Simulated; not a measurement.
# Rb2H4Gd, PBE +U: a self-consistent calculation at fixed positions

Program: an electronic-structure code (development build), plane waves with its own PAW datasets. The cell is a known structure type with other elements put in, at an estimated volume. It was generated, and needn't be a real material.

## Input

Lengths are in Å, energies in eV and positions fractional. Keys for the starting density, mixing and convergence are left out.

```yaml
crystal:
  lattice:
    - [0.0, 4.48944317, 0.0]
    - [4.48944317, 0.0, 0.0]
    - [2.24472109, 2.24472109, -7.40125241]
  atoms:
    - { symbol: Rb, position: [0.3496, 0.3496, 0.3008] }
    - { symbol: Rb, position: [0.6504, 0.6504, 0.6992] }
    - { symbol: H, position: [0.1548, 0.1548, 0.6904] }
    - { symbol: H, position: [0.8452, 0.8452, 0.3096] }
    - { symbol: Gd, position: [0.0, 0.0, 0.0] }
    - { symbol: H, position: [0.5, 0.0, 0.0] }
    - { symbol: H, position: [0.0, 0.5, 0.0] }
kpoints:
  mp_grid: { grid: [4, 4, 3], shift: [0.0, 0.0, 0.0] }
magnetization:
  spin_polarized: true
scf:
  occupations: { method: fermi_dirac }
hamiltonian:
  pseudopotentials: { kind: paw }
  xc: pbe
  hubbard:
    projectors: all-electron-ortho-atomic
    sites: [{ species: Gd, l: f, u: 4.13, j: 0.55 }]
basis:
  ecutwfc: 420
```

## Result

- Free energy: -15931.8163 eV per cell, -2275.9738 eV per atom (its zero depends on the PAW datasets)
- Energy extrapolated to zero smearing: -15931.7775 eV per cell
- Valence electrons: 40
- k-points at the start of the run: 17
- Spin: collinear
- Total spin moment of the cell: about 7.8 μB

Electrons near each atom are the smooth valence density's integral over a sphere (radii in Å: Rb 1.40, H 0.66, Gd 1.40). The spheres may overlap, only waves up to 11 Å⁻¹ are summed, and the values aren't ionic charges. The spin moments are the program's own, from other spheres that don't overlap.

| Atom | Electrons | Spin moment, μB |
|---|---|---|
| Rb 1 | 7.46 | 0.02 |
| Rb 2 | 7.46 | 0.02 |
| H 3 | 0.62 | 0.00 |
| H 4 | 0.62 | 0.00 |
| Gd 5 | 15.65 | 6.95 |
| H 6 | 0.66 | 0.00 |
| H 7 | 0.66 | 0.00 |

Eigenvalues of the Hubbard occupation matrices (spin up; spin down):

- Gd 5 4f: 1.00 1.00 1.00 1.00 1.00 1.00 1.00; 0.00 0.00 0.00 0.00 0.01 0.01 0.01

Long-wave Fourier components of the smooth valence density, as its integral over the cell times exp(-iG·r), in electrons:

| h k l | d, Å | Re | Im |
|---|---|---|---|
| 0 0 1 | 7.401 | 12.5 | 0.00 |
| 0 1 0 | 4.296 | 7.40 | 0.00 |
| 0 1 1 | 4.296 | 7.40 | 0.00 |
| 1 0 0 | 4.296 | 7.40 | 0.00 |
| 1 0 1 | 4.296 | 7.40 | 0.00 |
| 0 0 2 | 3.701 | 4.10 | 0.00 |
| 0 1 -1 | 3.321 | 18.4 | 0.00 |
| 0 1 2 | 3.321 | 18.4 | 0.00 |
| 1 0 2 | 3.321 | 18.4 | 0.00 |
| 1 0 -1 | 3.321 | 18.4 | 0.00 |
| 1 -1 0 | 3.175 | 19.9 | 0.00 |
| 1 1 1 | 3.175 | 19.9 | 0.00 |
| 1 -1 1 | 2.917 | 5.43 | 0.00 |
| 1 -1 -1 | 2.917 | 5.43 | 0.00 |

This state isn't known to be the ground state.
